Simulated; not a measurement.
# Ir9Ce3, PBE: a self-consistent calculation at fixed positions

Program: an electronic-structure code (development build), plane waves with its own PAW datasets. The cell is strained, with displaced atoms. It was generated, and needn't be a real material.

## Input

Lengths are in Å, energies in eV and positions fractional. Keys for the starting density, mixing and convergence are left out.

```yaml
crystal:
  lattice:
    - [2.519722, 4.409598, 0.026831]
    - [-2.635662, 4.476536, 0.018394]
    - [0.052585, -2.918905, 8.511139]
  atoms:
    - { symbol: Ir, position: [0.589897, 0.067463, 0.245227] }
    - { symbol: Ir, position: [0.583364, 0.577907, 0.249211] }
    - { symbol: Ir, position: [0.085613, 0.590096, 0.252405] }
    - { symbol: Ir, position: [0.430014, 0.919605, 0.747364] }
    - { symbol: Ir, position: [0.930507, 0.416527, 0.75714] }
    - { symbol: Ir, position: [0.438337, 0.398147, 0.753442] }
    - { symbol: Ir, position: [0.331199, 0.336355, 0.997994] }
    - { symbol: Ir, position: [0.662188, 0.6636, 0.99658] }
    - { symbol: Ce, position: [0.140903, 0.155981, 0.415382] }
    - { symbol: Ce, position: [0.863319, 0.853877, 0.580019] }
    - { symbol: Ce, position: [0.012129, 0.001006, 0.002895] }
    - { symbol: Ir, position: [0.497128, 0.501624, 0.495037] }
kpoints:
  mp_grid: { grid: [4, 4, 2], shift: [0.5, 0.0, 0.0] }
magnetization:
  spin_polarized: false
scf:
  occupations: { method: fermi_dirac }
  lower_state_search: "off"
hamiltonian:
  pseudopotentials: { kind: paw }
  xc: pbe
basis:
  ecutwfc: 420
```

## Result

- Free energy: -127149.7995 eV per cell, -10595.8166 eV per atom (its zero depends on the PAW datasets)
- Energy extrapolated to zero smearing: -127149.5953 eV per cell
- Valence electrons: 189
- k-points at the start of the run: 16
- Spin: not polarised

Electrons near each atom are the smooth valence density's integral over a sphere (radii in Å: Ir 1.40, Ce 1.40). The spheres may overlap, only waves up to 11 Å⁻¹ are summed, and the values aren't ionic charges.

| Atom | Electrons |
|---|---|
| Ir 1 | 16.45 |
| Ir 2 | 16.52 |
| Ir 3 | 16.52 |
| Ir 4 | 16.45 |
| Ir 5 | 16.50 |
| Ir 6 | 16.51 |
| Ir 7 | 16.41 |
| Ir 8 | 16.40 |
| Ce 9 | 9.65 |
| Ce 10 | 9.63 |
| Ce 11 | 9.50 |
| Ir 12 | 16.39 |

Long-wave Fourier components of the smooth valence density, as its integral over the cell times exp(-iG·r), in electrons:

| h k l | d, Å | Re | Im |
|---|---|---|---|
| 0 0 1 | 8.526 | 9.14 | -0.42 |
| 0 1 0 | 4.442 | -31.6 | -0.44 |
| 1 1 -1 | 4.369 | -29.6 | 1.41 |
| 1 0 0 | 4.350 | -32.5 | 0.66 |
| 0 0 2 | 4.263 | -23.8 | 2.41 |
| 0 1 -1 | 4.250 | -10.6 | -1.25 |
| 1 1 0 | 4.209 | -10.1 | 0.76 |
| 1 0 -1 | 4.157 | -7.12 | 0.94 |
| 0 1 1 | 3.689 | 8.32 | -0.36 |
| 1 0 1 | 3.643 | 4.88 | -0.82 |
| 1 1 -2 | 3.631 | 7.46 | -1.22 |
| 0 1 -2 | 3.379 | -4.07 | 4.18 |
| 1 1 1 | 3.371 | -0.86 | -3.17 |
| 1 0 -2 | 3.326 | -0.83 | -2.70 |

This state isn't known to be the ground state.
